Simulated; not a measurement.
# B3Mo3P3, BLYP: a self-consistent calculation at fixed positions

Program: an electronic-structure code (development build), plane waves with its own PAW datasets. The cell is a known structure type with other elements put in, at an estimated volume. It was generated, and needn't be a real material.

## Input

Lengths are in Å, energies in eV and positions fractional. Keys for the starting density, mixing and convergence are left out.

```yaml
crystal:
  lattice:
    - [2.810995, 4.868782, 0.0]
    - [-2.810995, 4.868782, 0.0]
    - [0.0, 0.0, 3.552952]
  atoms:
    - { symbol: B, position: [0.25034, 0.74966, 0.0] }
    - { symbol: B, position: [0.74966, 0.0, 0.0] }
    - { symbol: B, position: [0.0, 0.25034, 0.0] }
    - { symbol: Mo, position: [0.58647, 0.41353, 0.5] }
    - { symbol: Mo, position: [0.41353, 0.0, 0.5] }
    - { symbol: Mo, position: [0.0, 0.58647, 0.5] }
    - { symbol: P, position: [0.33333, 0.33334, 0.0] }
    - { symbol: P, position: [0.66667, 0.66666, 0.0] }
    - { symbol: P, position: [0.0, 0.0, 0.5] }
kpoints:
  mp_grid: { grid: [4, 4, 5], shift: [0.0, 0.0, 0.5] }
magnetization:
  spin_polarized: false
scf:
  occupations: { method: cold, width: 0.0171 }
  lower_state_search: "off"
hamiltonian:
  pseudopotentials: { kind: paw }
  xc: blyp
basis:
  ecutwfc: 420
```

## Result

- Free energy: -17647.1936 eV per cell, -1960.7993 eV per atom (its zero depends on the PAW datasets)
- Energy extrapolated to zero smearing: -17647.1935 eV per cell
- Valence electrons: 66
- k-points at the start of the run: 12
- Spin: not polarised

Electrons near each atom are the smooth valence density's integral over a sphere (radii in Å: B 1.15, Mo 1.40, P 1.39). The spheres may overlap, only waves up to 11 Å⁻¹ are summed, and the values aren't ionic charges.

| Atom | Electrons |
|---|---|
| B 1 | 2.84 |
| B 2 | 2.84 |
| B 3 | 2.84 |
| Mo 4 | 13.20 |
| Mo 5 | 13.20 |
| Mo 6 | 13.20 |
| P 7 | 5.66 |
| P 8 | 5.66 |
| P 9 | 5.56 |

Long-wave Fourier components of the smooth valence density, as its integral over the cell times exp(-iG·r), in electrons:

| h k l | d, Å | Re | Im |
|---|---|---|---|
| 0 1 0 | 4.869 | -5.61 | 0.00 |
| 1 0 0 | 4.869 | -5.61 | 0.00 |
| 1 1 0 | 4.869 | -5.61 | 0.00 |
| 0 0 1 | 3.553 | -19.8 | 0.00 |
| 0 1 1 | 2.870 | 3.24 | 0.00 |
| 0 1 -1 | 2.870 | 3.24 | 0.00 |
| 1 0 1 | 2.870 | 3.24 | 0.00 |
| 1 0 -1 | 2.870 | 3.24 | 0.00 |
| 1 1 1 | 2.870 | 3.24 | 0.00 |
| 1 1 -1 | 2.870 | 3.24 | 0.00 |
| 1 2 0 | 2.811 | -5.57 | -11.5 |
| 1 -1 0 | 2.811 | -5.57 | -11.5 |
| 2 1 0 | 2.811 | -5.57 | 11.5 |
| 0 2 0 | 2.434 | 10.7 | 0.00 |

This state isn't known to be the ground state.
